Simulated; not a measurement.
# Ag4Cd4, a composed functional: a self-consistent calculation at fixed positions

Program: an electronic-structure code (development build), plane waves with its own PAW datasets. The cell is a known structure type with other elements put in, at an estimated volume, with no exact symmetry. It was generated, and needn't be a real material.

## Input

Lengths are in Å, energies in eV and positions fractional. Keys for the starting density, mixing and convergence are left out.

```yaml
crystal:
  lattice:
    - [3.1630266, 0.05869128, -3.31072066]
    - [0.07601598, 6.62076451, -0.04136558]
    - [3.3547745, 0.0173257, 3.50246856]
  atoms:
    - { symbol: Ag, position: [0.000814, 0.007347, 0.002444] }
    - { symbol: Ag, position: [0.993825, 0.496956, 0.017291] }
    - { symbol: Ag, position: [0.490195, 0.003891, 0.507115] }
    - { symbol: Ag, position: [0.496378, 0.482163, 0.510021] }
    - { symbol: Cd, position: [0.000474, 0.258734, 0.50101] }
    - { symbol: Cd, position: [0.996463, 0.750519, 0.51772] }
    - { symbol: Cd, position: [0.485812, 0.247993, 0.993049] }
    - { symbol: Cd, position: [0.486072, 0.763995, 0.988308] }
kpoints:
  mp_grid: { grid: [4, 3, 4], shift: [0.5, 0.0, 0.5] }
magnetization:
  spin_polarized: false
scf:
  occupations: { method: fermi_dirac }
  lower_state_search: "off"
hamiltonian:
  pseudopotentials: { kind: paw }
  xc:
    exchange: { pbe: { weight: 1.0, kappa: 0.782, mu: 0.2252 } }
    correlation: lyp
basis:
  ecutwfc: 420
```

## Result

- Free energy: -63385.9242 eV per cell, -7923.2405 eV per atom (its zero depends on the PAW datasets)
- Energy extrapolated to zero smearing: -63385.8889 eV per cell
- Valence electrons: 156
- k-points at the start of the run: 24
- Spin: not polarised

Electrons near each atom are the smooth valence density's integral over a sphere (radii in Å: Ag 1.40, Cd 1.40). The spheres may overlap, only waves up to 11 Å⁻¹ are summed, and the values aren't ionic charges.

| Atom | Electrons |
|---|---|
| Ag 1 | 18.15 |
| Ag 2 | 18.13 |
| Ag 3 | 18.15 |
| Ag 4 | 18.15 |
| Cd 5 | 18.88 |
| Cd 6 | 18.81 |
| Cd 7 | 18.87 |
| Cd 8 | 18.83 |

Long-wave Fourier components of the smooth valence density, as its integral over the cell times exp(-iG·r), in electrons:

| h k l | d, Å | Re | Im |
|---|---|---|---|
| 0 1 0 | 6.619 | 0.97 | -3.53 |
| 0 0 1 | 4.845 | -0.01 | 3.70 |
| 1 0 0 | 4.573 | 0.15 | -3.40 |
| 0 1 1 | 3.925 | 0.32 | 2.26 |
| 0 1 -1 | 3.894 | 4.34 | -0.19 |
| 1 1 0 | 3.808 | -2.87 | -0.23 |
| 1 -1 0 | 3.718 | -1.91 | -2.43 |
| 1 0 -1 | 3.402 | -3.38 | 1.94 |
| 0 2 0 | 3.309 | -3.36 | 5.44 |
| 1 0 1 | 3.254 | -2.94 | -4.29 |
| 1 1 -1 | 3.042 | 1.05 | -3.94 |
| 1 -1 -1 | 3.010 | -2.01 | 0.91 |
| 1 1 1 | 2.948 | -1.31 | -1.26 |
| 1 -1 1 | 2.893 | 0.24 | 3.44 |

This state isn't known to be the ground state.
